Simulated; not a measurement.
# Nb3Mn3Si3, PBE: a self-consistent calculation at fixed positions

Program: an electronic-structure code (development build), plane waves with its own PAW datasets. The cell matches entry 1008919 of the Crystallography Open Database, at 1.029 times its volume per atom.

## Input

Lengths are in Å, energies in eV and positions fractional. Keys for the starting density, mixing and convergence are left out.

```yaml
crystal:
  lattice:
    - [6.476525, 0.0, 0.0]
    - [-3.238262, 5.608836, 0.0]
    - [0.0, 0.0, 3.586517]
  atoms:
    - { symbol: Nb, position: [0.589, 0.0, 0.5] }
    - { symbol: Nb, position: [0.411, 0.411, 0.5] }
    - { symbol: Nb, position: [0.0, 0.589, 0.5] }
    - { symbol: Mn, position: [0.242, 0.0, 0.0] }
    - { symbol: Mn, position: [0.758, 0.758, 0.0] }
    - { symbol: Mn, position: [0.0, 0.242, 0.0] }
    - { symbol: Si, position: [0.3333, 0.6667, 0.0] }
    - { symbol: Si, position: [0.6667, 0.3333, 0.0] }
    - { symbol: Si, position: [0.0, 0.0, 0.5] }
kpoints:
  mp_grid: { grid: [3, 3, 5], shift: [0.0, 0.0, 0.5] }
magnetization:
  spin_polarized: false
scf:
  occupations: { method: fermi_dirac }
  lower_state_search: "off"
hamiltonian:
  pseudopotentials: { kind: paw }
  xc: pbe
basis:
  ecutwfc: 420
```

## Result

- Free energy: -27265.6579 eV per cell, -3029.5175 eV per atom (its zero depends on the PAW datasets)
- Energy extrapolated to zero smearing: -27265.5119 eV per cell
- Valence electrons: 96
- k-points at the start of the run: 12
- Spin: not polarised

Electrons near each atom are the smooth valence density's integral over a sphere (radii in Å: Nb 1.40, Mn 1.40, Si 1.40). The spheres may overlap, only waves up to 11 Å⁻¹ are summed, and the values aren't ionic charges.

| Atom | Electrons |
|---|---|
| Nb 1 | 11.35 |
| Nb 2 | 11.34 |
| Nb 3 | 11.35 |
| Mn 4 | 14.87 |
| Mn 5 | 14.87 |
| Mn 6 | 14.87 |
| Si 7 | 3.86 |
| Si 8 | 3.86 |
| Si 9 | 4.09 |

Long-wave Fourier components of the smooth valence density, as its integral over the cell times exp(-iG·r), in electrons:

| h k l | d, Å | Re | Im |
|---|---|---|---|
| 0 1 0 | 5.609 | 7.39 | 0.00 |
| 1 0 0 | 5.609 | 7.39 | 0.00 |
| 1 -1 0 | 5.609 | 7.38 | 0.00 |
| 0 0 1 | 3.587 | 12.0 | 0.00 |
| 1 1 0 | 3.238 | -15.0 | -6.35 |
| 2 -1 0 | 3.238 | -15.0 | 6.35 |
| 1 -2 0 | 3.238 | -15.0 | -6.35 |
| 0 1 1 | 3.022 | 14.0 | 0.00 |
| 0 1 -1 | 3.022 | 14.0 | 0.00 |
| 1 0 1 | 3.022 | 14.0 | 0.00 |
| 1 0 -1 | 3.022 | 14.0 | 0.00 |
| 1 -1 1 | 3.022 | 14.0 | 0.00 |
| 1 -1 -1 | 3.022 | 14.0 | 0.00 |
| 0 2 0 | 2.804 | 1.78 | 0.00 |

This state isn't known to be the ground state.
